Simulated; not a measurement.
# F5TlCs3, a composed functional: a self-consistent calculation at fixed positions

Program: an electronic-structure code (development build), plane waves with its own PAW datasets. The cell is a crystal's, with a point defect. It was generated, and needn't be a real material.

## Input

Lengths are in Å, energies in eV and positions fractional. Keys for the starting density, mixing and convergence are left out.

```yaml
crystal:
  lattice:
    - [-0.011115, 6.675657, 0.014629]
    - [6.525834, -0.011115, 0.154522]
    - [3.147669, 3.321886, -4.64632]
  atoms:
    - { symbol: F, position: [0.980223, 0.283209, 0.04217] }
    - { symbol: F, position: [0.323722, 0.01027, 0.978732] }
    - { symbol: F, position: [0.993725, 0.749649, 0.977922] }
    - { symbol: F, position: [0.713272, 0.015469, 0.980451] }
    - { symbol: Tl, position: [0.003612, 0.989769, 0.01217] }
    - { symbol: F, position: [0.197497, 0.206309, 0.605427] }
    - { symbol: Cs, position: [0.494561, 0.468242, 0.020315] }
    - { symbol: Cs, position: [0.757177, 0.269309, 0.481274] }
    - { symbol: Cs, position: [0.242801, 0.734814, 0.549497] }
kpoints:
  mp_grid: { grid: [4, 4, 4], shift: [0.5, 0.0, 0.0] }
magnetization:
  spin_polarized: false
scf:
  occupations: { method: fermi_dirac }
  lower_state_search: "off"
hamiltonian:
  pseudopotentials: { kind: paw }
  xc: { exchange: r2scan, correlation: pbe }
basis:
  ecutwfc: 500
```

## Result

- Free energy: -32563.2685 eV per cell, -3618.1409 eV per atom (its zero depends on the PAW datasets)
- Energy extrapolated to zero smearing: -32563.2261 eV per cell
- Valence electrons: 75
- k-points at the start of the run: 32
- Spin: not polarised

Electrons near each atom are the smooth valence density's integral over a sphere (radii in Å: F 0.96, Tl 1.40, Cs 1.40). The spheres may overlap, only waves up to 11 Å⁻¹ are summed, and the values aren't ionic charges.

| Atom | Electrons |
|---|---|
| F 1 | 6.82 |
| F 2 | 6.79 |
| F 3 | 7.03 |
| F 4 | 6.79 |
| Tl 5 | 12.65 |
| F 6 | 6.84 |
| Cs 7 | 6.69 |
| Cs 8 | 6.77 |
| Cs 9 | 6.74 |

Long-wave Fourier components of the smooth valence density, as its integral over the cell times exp(-iG·r), in electrons:

| h k l | d, Å | Re | Im |
|---|---|---|---|
| 0 1 0 | 5.489 | 16.8 | -7.85 |
| 1 0 0 | 5.465 | 15.6 | -4.95 |
| 1 0 1 | 5.442 | 17.0 | 5.69 |
| 0 1 1 | 5.254 | 14.9 | 6.83 |
| 0 0 1 | 4.727 | 24.6 | 4.31 |
| 1 -1 0 | 4.673 | 3.94 | -1.66 |
| 1 1 1 | 4.656 | 3.04 | 1.59 |
| 1 1 0 | 3.380 | 9.17 | -1.41 |
| 1 -1 1 | 3.375 | 9.75 | 0.07 |
| 2 0 1 | 3.338 | 27.0 | 0.20 |
| 1 -1 -1 | 3.274 | 5.46 | -3.40 |
| 0 2 1 | 3.260 | 25.2 | 2.18 |
| 1 1 2 | 3.258 | 4.19 | 1.95 |
| 0 1 -1 | 2.891 | 12.9 | 1.20 |

This state isn't known to be the ground state.
